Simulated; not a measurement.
# Ge2CeIr2, r2SCAN: a self-consistent calculation at fixed positions

Program: an electronic-structure code (development build), plane waves with its own PAW datasets. The cell is a known structure type with other elements put in, then strained and with its atoms displaced. It was generated, and needn't be a real material.

## Input

Lengths are in Å, energies in eV and positions fractional. Keys for the starting density, mixing and convergence are left out.

```yaml
crystal:
  lattice:
    - [0.03067, 4.275362, -0.012006]
    - [4.031361, 0.03067, 0.041697]
    - [1.982405, 2.167013, -4.947967]
  atoms:
    - { symbol: Ge, position: [0.364443, 0.346116, 0.285135] }
    - { symbol: Ge, position: [0.629834, 0.609404, 0.712374] }
    - { symbol: Ce, position: [0.973285, 0.036887, 0.017824] }
    - { symbol: Ir, position: [0.752989, 0.233897, 0.48605] }
    - { symbol: Ir, position: [0.19317, 0.757974, 0.54357] }
kpoints:
  mp_grid: { grid: [5, 5, 4], shift: [0.5, 0.5, 0.5] }
magnetization:
  spin_polarized: false
scf:
  occupations: { method: fermi_dirac }
  lower_state_search: "off"
hamiltonian:
  pseudopotentials: { kind: paw }
  xc: r2scan
basis:
  ecutwfc: 500
```

## Result

- Free energy: -39095.0253 eV per cell, -7819.0051 eV per atom (its zero depends on the PAW datasets)
- Energy extrapolated to zero smearing: -39094.9368 eV per cell
- Valence electrons: 74
- k-points at the start of the run: 50
- Spin: not polarised

Electrons near each atom are the smooth valence density's integral over a sphere (radii in Å: Ge 1.40, Ce 1.40, Ir 1.40). The spheres may overlap, only waves up to 11 Å⁻¹ are summed, and the values aren't ionic charges.

| Atom | Electrons |
|---|---|
| Ge 1 | 13.79 |
| Ge 2 | 14.03 |
| Ce 3 | 9.36 |
| Ir 4 | 16.56 |
| Ir 5 | 16.53 |

Long-wave Fourier components of the smooth valence density, as its integral over the cell times exp(-iG·r), in electrons:

| h k l | d, Å | Re | Im |
|---|---|---|---|
| 0 0 1 | 4.962 | -24.4 | 1.58 |
| 1 0 1 | 3.934 | -6.14 | 0.05 |
| 1 0 0 | 3.918 | -3.75 | 1.62 |
| 0 1 0 | 3.761 | -6.63 | -3.49 |
| 0 1 1 | 3.708 | -12.3 | -3.50 |
| 1 1 1 | 2.955 | 3.43 | 0.36 |
| 1 -1 0 | 2.911 | 4.17 | -3.40 |
| 1 0 2 | 2.624 | 17.1 | 0.43 |
| 1 0 -1 | 2.609 | 12.8 | -0.52 |
| 0 1 -1 | 2.583 | 20.3 | 1.81 |
| 1 1 0 | 2.551 | 17.9 | 2.76 |
| 0 1 2 | 2.532 | 25.8 | -0.02 |
| 1 -1 1 | 2.531 | 15.7 | 2.21 |
| 1 1 2 | 2.527 | 12.8 | -1.83 |

This state isn't known to be the ground state.
